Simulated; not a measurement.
# BeK4As2, r2SCAN with spin-orbit coupling: a self-consistent calculation at fixed positions

Program: an electronic-structure code (development build), plane waves with its own PAW datasets. The cell matches entry 8104384 of the Crystallography Open Database, at 1.039 times its volume per atom.

## Input

Lengths are in Å, energies in eV and positions fractional. Keys for the starting density, mixing and convergence are left out.

```yaml
crystal:
  lattice:
    - [2.877002, 4.983114, 0.0]
    - [-2.877002, 4.983114, 0.0]
    - [0.0, -3.322072, 8.710976]
  atoms:
    - { symbol: Be, position: [0.0, 0.0, 0.0] }
    - { symbol: K, position: [0.37615, 0.37615, 0.12845] }
    - { symbol: K, position: [0.62385, 0.62385, 0.87155] }
    - { symbol: As, position: [0.07985, 0.07985, 0.23955] }
    - { symbol: As, position: [0.92015, 0.92015, 0.76045] }
    - { symbol: K, position: [0.20833, 0.20833, 0.62499] }
    - { symbol: K, position: [0.79167, 0.79167, 0.37501] }
kpoints:
  mp_grid: { grid: [4, 4, 2], shift: [0.0, 0.0, 0.5] }
magnetization:
  noncollinear: true
  spin_orbit: true
scf:
  occupations: { method: fermi_dirac }
hamiltonian:
  pseudopotentials: { kind: paw_fr }
  xc: r2scan
basis:
  ecutwfc: 500
```

## Result

- Free energy: -15988.3144 eV per cell, -2284.0449 eV per atom (its zero depends on the PAW datasets)
- Energy extrapolated to zero smearing: -15988.3142 eV per cell
- Valence electrons: 68
- k-points at the start of the run: 10
- Spin: spinor wavefunctions, with every site's spin moment under 0.01 μB

Electrons near each atom are the smooth valence density's integral over a sphere (radii in Å: Be 1.31, K 1.40, As 1.40). The spheres may overlap, only waves up to 11 Å⁻¹ are summed, and the values aren't ionic charges.

| Atom | Electrons |
|---|---|
| Be 1 | 2.00 |
| K 2 | 7.82 |
| K 3 | 7.82 |
| As 4 | 14.10 |
| As 5 | 14.10 |
| K 6 | 7.82 |
| K 7 | 7.82 |

Long-wave Fourier components of the smooth valence density, as its integral over the cell times exp(-iG·r), in electrons:

| h k l | d, Å | Re | Im |
|---|---|---|---|
| 0 0 1 | 8.711 | 3.39 | 0.00 |
| 1 1 -1 | 4.895 | 17.8 | 0.00 |
| 1 0 0 | 4.895 | 17.8 | 0.00 |
| 0 1 0 | 4.895 | 17.8 | 0.00 |
| 1 1 0 | 4.656 | 3.42 | 0.00 |
| 0 1 -1 | 4.656 | 3.42 | 0.00 |
| 1 0 -1 | 4.656 | 3.42 | 0.00 |
| 0 0 2 | 4.356 | -24.4 | 0.00 |
| 1 1 -2 | 3.962 | -15.3 | 0.00 |
| 0 1 1 | 3.962 | -15.3 | 0.00 |
| 1 0 1 | 3.962 | -15.3 | 0.00 |
| 0 1 -2 | 3.607 | 2.32 | 0.00 |
| 1 1 1 | 3.607 | 2.32 | 0.00 |
| 1 0 -2 | 3.607 | 2.32 | 0.00 |

This state isn't known to be the ground state.
